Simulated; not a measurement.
# CrO2H, PBE: a self-consistent calculation at fixed positions

Program: an electronic-structure code (development build), plane waves with its own PAW datasets. The cell is strained, with displaced atoms. It was generated, and needn't be a real material.

## Input

Lengths are in Å, energies in eV and positions fractional. Keys for the starting density, mixing and convergence are left out.

```yaml
crystal:
  lattice:
    - [2.986707, 0.081982, -0.007233]
    - [-1.422355, 2.564684, 0.043111]
    - [-0.05822, -1.668466, 4.538944]
  atoms:
    - { symbol: Cr, position: [0.981887, 0.996868, 0.987448], spin: 3, spin_axis: [1.0, 0.0, 0.0] }
    - { symbol: O, position: [0.614852, 0.202946, 0.794808] }
    - { symbol: O, position: [0.414416, 0.783236, 0.234675] }
    - { symbol: H, position: [0.523474, 0.987439, 0.47179] }
kpoints:
  mp_grid: { grid: [7, 7, 4], shift: [0.0, 0.5, 0.5] }
magnetization:
  noncollinear: true
  spin_orbit: false
  spin_spiral: { q: [0.47, -0.366, -0.283] }
scf:
  occupations: { method: cold, width: 0.0435 }
hamiltonian:
  pseudopotentials: { kind: paw }
  xc: pbe
basis:
  ecutwfc: 420
```

## Result

- Free energy: -4529.7413 eV per cell, -1132.4353 eV per atom (its zero depends on the PAW datasets)
- Energy extrapolated to zero smearing: -4529.7413 eV per cell
- Valence electrons: 27
- k-points at the start of the run: 98
- Spin: spinor wavefunctions

Electrons near each atom are the smooth valence density's integral over a sphere (radii in Å: Cr 1.40, O 0.95, H 0.66). The spheres may overlap, only waves up to 11 Å⁻¹ are summed, and the values aren't ionic charges. The spin moments are the program's own, under a smooth weight round each atom that overlaps its neighbours', so an atom can show some of a neighbour's spin and they needn't add up to the total. Each is in the spiral's frame at its atom.

| Atom | Electrons | Spin moment (x, y, z), μB |
|---|---|---|
| Cr 1 | 14.15 | 2.47, 0.00, 0.00 |
| O 2 | 5.79 | 0.13, 0.01, 0.00 |
| O 3 | 5.82 | 0.07, 0.12, 0.00 |
| H 4 | 0.82 | 0.01, 0.01, 0.00 |

Long-wave Fourier components of the smooth valence density, as the integral over the cell of the density times exp(-iG·r), in electrons:

| h k l | d, Å | Re | Im |
|---|---|---|---|
| 0 0 1 | 4.564 | 12.6 | 0.57 |
| 1 0 0 | 2.608 | 1.43 | 1.65 |
| 0 1 -1 | 2.542 | 0.75 | -1.44 |
| 1 -1 0 | 2.496 | 1.77 | 1.66 |
| 1 0 -1 | 2.464 | 11.8 | 0.17 |
| 0 1 0 | 2.457 | 10.4 | 0.27 |
| 1 -1 1 | 2.357 | 11.5 | 0.49 |
| 0 0 2 | 2.282 | 1.27 | 2.55 |
| 1 0 1 | 2.107 | 2.56 | 2.27 |
| 1 -1 -1 | 2.054 | 2.33 | 0.19 |
| 0 1 -2 | 2.042 | 3.47 | -1.87 |
| 0 1 1 | 1.915 | 11.7 | 0.25 |
| 1 0 -2 | 1.895 | 11.4 | 0.38 |
| 1 -1 2 | 1.840 | 10.4 | -0.17 |

This state isn't known to be the ground state.
